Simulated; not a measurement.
# Nb6In2, a composed functional: a self-consistent calculation at fixed positions

Program: an electronic-structure code (development build), plane waves with its own PAW datasets. The cell matches entry 1538629 of the Crystallography Open Database, at 0.978 times its volume per atom.

## Input

Lengths are in Å, energies in eV and positions fractional. Keys for the starting density, mixing and convergence are left out.

```yaml
crystal:
  lattice:
    - [5.264591, 0.0, 0.0]
    - [0.0, 5.264591, 0.0]
    - [0.0, 0.0, 5.264591]
  atoms:
    - { symbol: Nb, position: [0.25, 0.0, 0.5] }
    - { symbol: Nb, position: [0.5, 0.75, 0.0] }
    - { symbol: Nb, position: [0.75, 0.0, 0.5] }
    - { symbol: Nb, position: [0.5, 0.25, 0.0] }
    - { symbol: Nb, position: [0.0, 0.5, 0.75] }
    - { symbol: Nb, position: [0.0, 0.5, 0.25] }
    - { symbol: In, position: [0.0, 0.0, 0.0] }
    - { symbol: In, position: [0.5, 0.5, 0.5] }
kpoints:
  mp_grid: { grid: [2, 2, 2], shift: [0, 0, 0] }
magnetization:
  spin_polarized: false
scf:
  occupations: { method: fermi_dirac }
hamiltonian:
  pseudopotentials: { kind: paw }
  xc:
    exchange: pbe
    correlation: pbe
    exx: { coeff: 0.383, omega: 0.246 }
basis:
  ecutwfc: 420
```

## Result

The hybrid ran on the mesh above. Its free energy and density were then corrected to a 4×4×4 mesh, by adding the change that a PBE run showed between the two meshes.

- Free energy: -38540.2005 eV per cell, -4817.5251 eV per atom (its zero depends on the PAW datasets)
- Valence electrons: 104
- k-points at the start of the run: 4
- Spin: not polarised

Electrons near each atom are the smooth valence density's integral over a sphere (radii in Å: Nb 1.40, In 1.40). The spheres may overlap, only waves up to 11 Å⁻¹ are summed, and the values aren't ionic charges.

| Atom | Electrons |
|---|---|
| Nb 1 | 11.39 |
| Nb 2 | 11.39 |
| Nb 3 | 11.39 |
| Nb 4 | 11.39 |
| Nb 5 | 11.39 |
| Nb 6 | 11.39 |
| In 7 | 11.91 |
| In 8 | 11.91 |

Long-wave Fourier components of the smooth valence density, as its integral over the cell times exp(-iG·r), in electrons:

| h k l | d, Å | Re | Im |
|---|---|---|---|
| 0 1 1 | 3.723 | 1.24 | 0.00 |
| 0 1 -1 | 3.723 | 1.24 | 0.00 |
| 1 0 1 | 3.723 | 1.24 | 0.00 |
| 1 0 -1 | 3.723 | 1.24 | 0.00 |
| 1 1 0 | 3.723 | 1.24 | 0.00 |
| 1 -1 0 | 3.723 | 1.24 | 0.00 |
| 0 0 2 | 2.632 | 24.9 | 0.00 |
| 0 2 0 | 2.632 | 24.9 | 0.00 |
| 2 0 0 | 2.632 | 24.9 | 0.00 |
| 0 1 2 | 2.354 | 19.3 | 0.00 |
| 0 1 -2 | 2.354 | 19.3 | 0.00 |
| 0 2 1 | 2.354 | -19.3 | 0.00 |
| 0 2 -1 | 2.354 | -19.3 | 0.00 |
| 1 0 2 | 2.354 | -19.3 | 0.00 |

This state isn't known to be the ground state.
